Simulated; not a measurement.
# Mn2P8C, r2SCAN: a self-consistent calculation at fixed positions

Program: an electronic-structure code (development build), plane waves with its own PAW datasets. The cell is a crystal's, with a point defect. It was generated, and needn't be a real material.

## Input

Lengths are in Å, energies in eV and positions fractional. Keys for the starting density, mixing and convergence are left out.

```yaml
crystal:
  lattice:
    - [5.845592, -0.037221, 0.086771]
    - [-2.245558, 4.641971, -0.108476]
    - [-1.643499, -1.359035, 5.44397]
  atoms:
    - { symbol: Mn, position: [0.212826, 0.21215, 0.72008] }
    - { symbol: Mn, position: [0.761612, 0.791074, 0.290211] }
    - { symbol: P, position: [0.496087, 0.954014, 0.318758] }
    - { symbol: P, position: [0.507376, 0.076083, 0.715057] }
    - { symbol: P, position: [0.035352, 0.576415, 0.153715] }
    - { symbol: P, position: [0.957609, 0.396035, 0.799071] }
    - { symbol: P, position: [0.412348, 0.266505, 0.131311] }
    - { symbol: P, position: [0.593535, 0.69741, 0.882245] }
    - { symbol: P, position: [0.120884, 0.220475, 0.340463] }
    - { symbol: P, position: [0.852441, 0.738965, 0.643964] }
    - { symbol: C, position: [0.081581, 0.584243, 0.574499] }
kpoints:
  mp_grid: { grid: [4, 4, 4], shift: [0.0, 0.5, 0.0] }
magnetization:
  spin_polarized: false
scf:
  occupations: { method: fermi_dirac }
  lower_state_search: "off"
hamiltonian:
  pseudopotentials: { kind: paw }
  xc: r2scan
total_charge: -1
basis:
  ecutwfc: 500
```

## Result

- Free energy: -14116.1952 eV per cell, -1283.2905 eV per atom (its zero depends on the PAW datasets)
- Energy extrapolated to zero smearing: -14116.1172 eV per cell
- Valence electrons: 75
- k-points at the start of the run: 32
- Spin: not polarised

Electrons near each atom are the smooth valence density's integral over a sphere (radii in Å: Mn 1.40, P 1.39, C 1.06). The spheres may overlap, only waves up to 11 Å⁻¹ are summed, and the values aren't ionic charges.

| Atom | Electrons |
|---|---|
| Mn 1 | 15.76 |
| Mn 2 | 15.78 |
| P 3 | 5.12 |
| P 4 | 5.00 |
| P 5 | 5.02 |
| P 6 | 5.72 |
| P 7 | 4.95 |
| P 8 | 4.86 |
| P 9 | 5.08 |
| P 10 | 5.41 |
| C 11 | 3.83 |

Long-wave Fourier components of the smooth valence density, as its integral over the cell times exp(-iG·r), in electrons:

| h k l | d, Å | Re | Im |
|---|---|---|---|
| 0 0 1 | 5.445 | -7.06 | 1.98 |
| 1 0 0 | 4.913 | 5.38 | -0.57 |
| 1 -1 0 | 4.620 | 19.7 | 1.37 |
| 1 0 -1 | 4.520 | -22.0 | -2.98 |
| 0 1 0 | 4.471 | 3.06 | 0.42 |
| 0 1 -1 | 3.999 | -22.4 | 0.29 |
| 1 -1 -1 | 3.636 | -5.34 | 0.54 |
| 1 -1 1 | 3.419 | -0.49 | -1.62 |
| 1 0 1 | 3.141 | 13.3 | 2.74 |
| 0 1 1 | 3.086 | 14.7 | -3.61 |
| 1 1 -1 | 2.859 | -2.42 | -1.39 |
| 1 0 -2 | 2.841 | 7.76 | 2.68 |
| 2 -1 0 | 2.812 | -1.08 | 2.11 |
| 2 -1 -1 | 2.783 | -22.0 | -3.62 |

This state isn't known to be the ground state.
